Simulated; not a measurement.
# Ag3Ca3As3, a composed functional: a self-consistent calculation at fixed positions

Program: an electronic-structure code (development build), plane waves with its own PAW datasets. The cell is a slab in vacuum. It was generated, and needn't be a real material.

## Input

Lengths are in Å, energies in eV and positions fractional. Keys for the starting density, mixing and convergence are left out.

```yaml
crystal:
  lattice:
    - [8.168405, 0.0, 0.0]
    - [-0.901627, 8.135332, 0.0]
    - [0.0, 0.0, 18.5000962]
  atoms:
    - { symbol: Ag, position: [0.095652, 0.837544, 0.48399681] }
    - { symbol: Ag, position: [0.526711, 0.533928, 0.53155702] }
    - { symbol: Ag, position: [0.842496, 0.087902, 0.49477191] }
    - { symbol: Ca, position: [0.471865, 0.829524, 0.48306941] }
    - { symbol: Ca, position: [0.248555, 0.259575, 0.50387922] }
    - { symbol: Ca, position: [0.882074, 0.497767, 0.47674278] }
    - { symbol: As, position: [0.241538, 0.589361, 0.45945707] }
    - { symbol: As, position: [0.610027, 0.245332, 0.46004216] }
    - { symbol: As, position: [0.733698, 0.807663, 0.54054293] }
kpoints:
  mp_grid: { grid: [3, 3, 1], shift: [0.0, 0.0, 0.0] }
magnetization:
  spin_polarized: false
scf:
  occupations: { method: fermi_dirac, width: 0.1266 }
  lower_state_search: "off"
hamiltonian:
  pseudopotentials: { kind: paw }
  xc: { exchange: pbe, correlation: pbe }
efield:
  axis: 3
  dipole_correction: true
basis:
  ecutwfc: 420
```

## Result

- Free energy: -42789.9422 eV per cell, -4754.4380 eV per atom (its zero depends on the PAW datasets)
- Energy extrapolated to zero smearing: -42789.7887 eV per cell
- Valence electrons: 132
- k-points at the start of the run: 5
- Spin: not polarised

Electrons near each atom are the smooth valence density's integral over a sphere (radii in Å: Ag 1.40, Ca 1.40, As 1.40). The spheres may overlap, only waves up to 11 Å⁻¹ are summed, and the values aren't ionic charges.

| Atom | Electrons |
|---|---|
| Ag 1 | 18.00 |
| Ag 2 | 18.07 |
| Ag 3 | 18.06 |
| Ca 4 | 8.73 |
| Ca 5 | 8.36 |
| Ca 6 | 8.39 |
| As 7 | 14.14 |
| As 8 | 13.95 |
| As 9 | 14.10 |

Long-wave Fourier components of the smooth valence density, as its integral over the cell times exp(-iG·r), in electrons:

| h k l | d, Å | Re | Im |
|---|---|---|---|
| 0 0 1 | 18.500 | -128 | -4.71 |
| 0 0 2 | 9.250 | 117 | 8.84 |
| 0 1 0 | 8.135 | -4.66 | 15.2 |
| 1 0 0 | 8.119 | -6.90 | 12.5 |
| 0 1 1 | 7.447 | 0.45 | -14.5 |
| 0 1 -1 | 7.447 | 7.59 | -14.8 |
| 1 0 1 | 7.434 | 1.01 | -15.1 |
| 1 0 -1 | 7.434 | 11.4 | -8.93 |
| 0 0 3 | 6.167 | -101 | -12.0 |
| 0 1 2 | 6.109 | 4.30 | 12.9 |
| 0 1 -2 | 6.109 | -8.75 | 13.1 |
| 1 0 2 | 6.102 | 5.41 | 16.5 |
| 1 0 -2 | 6.102 | -13.8 | 4.69 |
| 1 -1 0 | 6.092 | 8.82 | 9.41 |

This state isn't known to be the ground state.
